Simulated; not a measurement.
# B2S2O2, r2SCAN: a self-consistent calculation at fixed positions

Program: an electronic-structure code (development build), plane waves with its own PAW datasets. The cell is a known structure type with other elements put in, then strained and with its atoms displaced. It was generated, and needn't be a real material.

## Input

Lengths are in Å, energies in eV and positions fractional. Keys for the starting density, mixing and convergence are left out.

```yaml
crystal:
  lattice:
    - [3.328454, -0.008126, 0.02353]
    - [-0.008126, 3.211369, -0.059231]
    - [0.041114, -0.103493, 5.709544]
  atoms:
    - { symbol: B, position: [0.245117, 0.258587, 0.194864] }
    - { symbol: B, position: [0.754104, 0.770546, 0.835318] }
    - { symbol: S, position: [0.275494, 0.252986, 0.636116] }
    - { symbol: S, position: [0.756663, 0.750904, 0.363494] }
    - { symbol: O, position: [0.75892, 0.249836, 0.995136] }
    - { symbol: O, position: [0.218363, 0.754051, 0.029002] }
kpoints:
  mp_grid: { grid: [5, 6, 3], shift: [0.5, 0.5, 0.5] }
magnetization:
  spin_polarized: false
scf:
  occupations: { method: fermi_dirac }
  lower_state_search: "off"
hamiltonian:
  pseudopotentials: { kind: paw }
  xc: r2scan
basis:
  ecutwfc: 500
```

## Result

- Free energy: -3250.3923 eV per cell, -541.7321 eV per atom (its zero depends on the PAW datasets)
- Energy extrapolated to zero smearing: -3250.3395 eV per cell
- Valence electrons: 30
- k-points at the start of the run: 45
- Spin: not polarised

Electrons near each atom are the smooth valence density's integral over a sphere (radii in Å: B 1.15, S 1.32, O 0.95). The spheres may overlap, only waves up to 11 Å⁻¹ are summed, and the values aren't ionic charges.

| Atom | Electrons |
|---|---|
| B 1 | 2.30 |
| B 2 | 2.32 |
| S 3 | 5.10 |
| S 4 | 5.13 |
| O 5 | 5.63 |
| O 6 | 5.62 |

Long-wave Fourier components of the smooth valence density, as its integral over the cell times exp(-iG·r), in electrons:

| h k l | d, Å | Re | Im |
|---|---|---|---|
| 0 0 1 | 5.706 | 6.62 | -1.01 |
| 1 0 0 | 3.328 | 0.90 | 0.13 |
| 0 1 0 | 3.210 | 0.17 | -0.03 |
| 1 0 1 | 2.893 | 2.01 | -0.20 |
| 1 0 -1 | 2.857 | 0.49 | 0.83 |
| 0 0 2 | 2.853 | 6.26 | -0.99 |
| 0 1 -1 | 2.842 | -2.33 | -0.02 |
| 0 1 1 | 2.755 | 2.60 | 0.20 |
| 1 -1 0 | 2.316 | -3.22 | -0.70 |
| 1 1 0 | 2.305 | 3.30 | 0.82 |
| 1 0 2 | 2.181 | -3.47 | 0.42 |
| 1 -1 1 | 2.173 | -7.62 | 0.07 |
| 0 1 -2 | 2.172 | 1.59 | -0.16 |
| 1 0 -2 | 2.151 | 5.03 | 0.36 |

This state isn't known to be the ground state.
